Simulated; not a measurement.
# H2Cl4O8, BLYP: a self-consistent calculation at fixed positions

Program: an electronic-structure code (development build), plane waves with its own PAW datasets. The cell is a known structure type with other elements put in, at an estimated volume, with no exact symmetry. It was generated, and needn't be a real material.

## Input

Lengths are in Å, energies in eV and positions fractional. Keys for the starting density, mixing and convergence are left out.

```yaml
crystal:
  lattice:
    - [5.53000711, -0.00325915, 0.02201527]
    - [2.76847815, -5.87672883, -0.01508907]
    - [-0.02201127, -0.02447163, -5.4831893]
  atoms:
    - { symbol: H, position: [0.242673, 0.492286, 0.742408] }
    - { symbol: H, position: [0.763532, 0.482426, 0.256026] }
    - { symbol: Cl, position: [0.587491, 0.850699, 0.732022] }
    - { symbol: Cl, position: [0.90711, 0.153913, 0.745422] }
    - { symbol: Cl, position: [0.437173, 0.142666, 0.257884] }
    - { symbol: Cl, position: [0.079519, 0.836661, 0.242352] }
    - { symbol: O, position: [0.469893, 0.702664, 0.882158] }
    - { symbol: O, position: [0.008551, 0.303317, 0.882721] }
    - { symbol: O, position: [0.712775, 0.281973, 0.592845] }
    - { symbol: O, position: [0.785861, 0.702494, 0.600809] }
    - { symbol: O, position: [0.512499, 0.290226, 0.087737] }
    - { symbol: O, position: [0.976578, 0.697132, 0.092514] }
    - { symbol: O, position: [0.311342, 0.710188, 0.405994] }
    - { symbol: O, position: [0.192983, 0.282056, 0.391893] }
kpoints:
  mp_grid: { grid: [4, 3, 4], shift: [0.0, 0.0, 0.0] }
magnetization:
  spin_polarized: false
scf:
  occupations: { method: fermi_dirac, width: 0.0343 }
  lower_state_search: "off"
hamiltonian:
  pseudopotentials: { kind: paw }
  xc: blyp
basis:
  ecutwfc: 420
```

## Result

- Free energy: -8892.4846 eV per cell, -635.1775 eV per atom (its zero depends on the PAW datasets)
- Energy extrapolated to zero smearing: -8892.4622 eV per cell
- Valence electrons: 78
- k-points at the start of the run: 26
- Spin: not polarised

Electrons near each atom are the smooth valence density's integral over a sphere (radii in Å: H 0.66, Cl 1.28, O 0.95). The spheres may overlap, only waves up to 11 Å⁻¹ are summed, and the values aren't ionic charges.

| Atom | Electrons |
|---|---|
| H 1 | 0.37 |
| H 2 | 0.37 |
| Cl 3 | 8.34 |
| Cl 4 | 8.65 |
| Cl 5 | 7.90 |
| Cl 6 | 7.90 |
| O 7 | 5.64 |
| O 8 | 5.76 |
| O 9 | 6.13 |
| O 10 | 6.13 |
| O 11 | 5.75 |
| O 12 | 5.77 |
| O 13 | 5.80 |
| O 14 | 5.83 |

Long-wave Fourier components of the smooth valence density, as its integral over the cell times exp(-iG·r), in electrons:

| h k l | d, Å | Re | Im |
|---|---|---|---|
| 0 1 0 | 5.875 | -0.81 | -0.05 |
| 0 0 1 | 5.483 | -1.20 | 1.20 |
| 1 1 0 | 5.006 | -0.34 | -0.50 |
| 1 0 0 | 5.001 | -0.40 | 1.36 |
| 0 1 1 | 4.026 | -1.38 | -0.66 |
| 0 1 -1 | 3.991 | -1.07 | 0.56 |
| 1 0 -1 | 3.715 | 16.8 | -0.74 |
| 1 1 -1 | 3.703 | -15.7 | 1.63 |
| 1 1 1 | 3.691 | 15.8 | 3.32 |
| 1 0 1 | 3.675 | -15.0 | -0.70 |
| 1 2 0 | 3.198 | 0.48 | 0.92 |
| 1 -1 0 | 3.194 | -1.94 | 0.98 |
| 0 2 0 | 2.938 | -32.3 | -1.45 |
| 1 -1 -1 | 2.774 | 16.8 | -1.71 |

This state isn't known to be the ground state.
